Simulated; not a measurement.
# AsNa, PBE: a self-consistent calculation at fixed positions

Program: an electronic-structure code (development build), plane waves with its own PAW datasets. The system is an isolated atom, molecule or cluster in a periodic box.

## Input

Lengths are in Å, energies in eV and positions fractional. Keys for the starting density, mixing and convergence are left out.

```yaml
crystal:
  lattice:
    - [6.451505, 0.0, 0.0]
    - [0.0, 7.733599, 0.0]
    - [0.0, 0.0, 9.250036]
  atoms:
    - { symbol: As, position: [0.646399, 0.993962, 0.982996] }
    - { symbol: Na, position: [0.608572, 0.086983, 0.242674] }
kpoints:
  mp_grid: { grid: [1, 1, 1], shift: [0.0, 0.0, 0.0] }
magnetization:
  spin_polarized: false
scf:
  occupations: { method: fermi_dirac }
  lower_state_search: "off"
hamiltonian:
  pseudopotentials: { kind: paw }
  xc: pbe
basis:
  ecutwfc: 420
```

## Result

- Free energy: -6339.1570 eV per cell, -3169.5785 eV per atom (its zero depends on the PAW datasets)
- Energy extrapolated to zero smearing: -6339.0068 eV per cell
- Valence electrons: 24
- k-points at the start of the run: 1
- Spin: not polarised

Electrons near each atom are the smooth valence density's integral over a sphere (radii in Å: As 1.40, Na 1.40). The spheres may overlap, only waves up to 11 Å⁻¹ are summed, and the values aren't ionic charges.

| Atom | Electrons |
|---|---|
| As 1 | 13.65 |
| Na 2 | 8.30 |

Long-wave Fourier components of the smooth valence density, as its integral over the cell times exp(-iG·r), in electrons:

| h k l | d, Å | Re | Im |
|---|---|---|---|
| 0 0 1 | 9.250 | 15.0 | -6.75 |
| 0 1 0 | 7.734 | 21.2 | -3.66 |
| 1 0 0 | 6.452 | -14.5 | 16.0 |
| 0 1 1 | 5.933 | 9.62 | -5.12 |
| 0 1 -1 | 5.933 | 17.9 | 5.61 |
| 1 0 1 | 5.292 | -4.42 | 15.8 |
| 1 0 -1 | 5.292 | -12.0 | 5.44 |
| 1 1 0 | 4.954 | -10.7 | 17.1 |
| 1 -1 0 | 4.954 | -15.0 | 11.6 |
| 0 0 2 | 4.625 | 4.53 | 1.67 |
| 1 1 1 | 4.367 | -1.81 | 11.5 |
| 1 1 -1 | 4.367 | -13.9 | 8.08 |
| 1 -1 1 | 4.367 | -7.42 | 16.7 |
| 1 -1 -1 | 4.367 | -7.39 | 3.31 |

This state isn't known to be the ground state.
